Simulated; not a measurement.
# K4P4Na2In2, a composed functional: a self-consistent calculation at fixed positions

Program: an electronic-structure code (development build), plane waves with its own PAW datasets. The cell is a known structure type with other elements put in, at an estimated volume, with no exact symmetry. It was generated, and needn't be a real material.

## Input

Lengths are in Å, energies in eV and positions fractional. Keys for the starting density, mixing and convergence are left out.

```yaml
crystal:
  lattice:
    - [0.00147751, 0.00269803, 6.75169714]
    - [6.68553453, 0.01216278, 0.00148255]
    - [3.35565268, 7.6163504, -3.37207567]
  atoms:
    - { symbol: K, position: [0.8238, 0.42881, 0.641366] }
    - { symbol: K, position: [0.209225, 0.582444, 0.353421] }
    - { symbol: K, position: [0.671218, 0.048956, 0.356922] }
    - { symbol: K, position: [0.323207, 0.934938, 0.640423] }
    - { symbol: P, position: [0.589163, 0.652188, 0.182025] }
    - { symbol: P, position: [0.339504, 0.393784, 0.775057] }
    - { symbol: P, position: [0.899359, 0.815711, 0.816693] }
    - { symbol: P, position: [0.084036, 0.170227, 0.204569] }
    - { symbol: Na, position: [0.264904, 0.012084, 0.007521] }
    - { symbol: Na, position: [0.717803, 0.984723, 0.991254] }
    - { symbol: In, position: [0.748304, 0.50974, 0.011268] }
    - { symbol: In, position: [0.252203, 0.487191, 0.011711] }
kpoints:
  mp_grid: { grid: [3, 3, 3], shift: [0.0, 0.0, 0.5] }
magnetization:
  spin_polarized: false
scf:
  occupations: { method: fermi_dirac }
  lower_state_search: "off"
hamiltonian:
  pseudopotentials: { kind: paw }
  xc: { exchange: { slater: 0.39, rpbe: 0.61 }, correlation: lyp }
basis:
  ecutwfc: 420
```

## Result

- Free energy: -23037.9446 eV per cell, -1919.8287 eV per atom (its zero depends on the PAW datasets)
- Energy extrapolated to zero smearing: -23037.9432 eV per cell
- Valence electrons: 100
- k-points at the start of the run: 14
- Spin: not polarised

Electrons near each atom are the smooth valence density's integral over a sphere (radii in Å: K 1.40, P 1.39, Na 1.40, In 1.40). The spheres may overlap, only waves up to 11 Å⁻¹ are summed, and the values aren't ionic charges.

| Atom | Electrons |
|---|---|
| K 1 | 7.83 |
| K 2 | 7.84 |
| K 3 | 7.82 |
| K 4 | 7.83 |
| P 5 | 4.41 |
| P 6 | 4.29 |
| P 7 | 4.34 |
| P 8 | 4.31 |
| Na 9 | 8.38 |
| Na 10 | 8.39 |
| In 11 | 11.45 |
| In 12 | 11.45 |

Long-wave Fourier components of the smooth valence density, as its integral over the cell times exp(-iG·r), in electrons:

| h k l | d, Å | Re | Im |
|---|---|---|---|
| 0 0 1 | 7.612 | 26.0 | -1.64 |
| 1 0 0 | 6.174 | -3.04 | -1.79 |
| 1 0 -1 | 6.170 | -0.80 | -0.91 |
| 0 1 1 | 6.129 | -6.80 | 0.67 |
| 0 1 0 | 6.113 | -7.21 | 2.10 |
| 1 1 0 | 4.752 | -5.77 | -0.70 |
| 1 -1 -1 | 4.750 | 0.45 | 0.55 |
| 1 0 1 | 4.058 | -1.58 | 2.24 |
| 1 0 -2 | 4.055 | -1.50 | 1.26 |
| 0 1 2 | 4.049 | -4.46 | 4.11 |
| 1 1 1 | 4.036 | 2.47 | -1.91 |
| 0 1 -1 | 4.035 | -4.39 | 0.39 |
| 1 -1 -2 | 4.033 | 11.3 | -2.71 |
| 1 -1 0 | 4.026 | -7.01 | 3.07 |

This state isn't known to be the ground state.
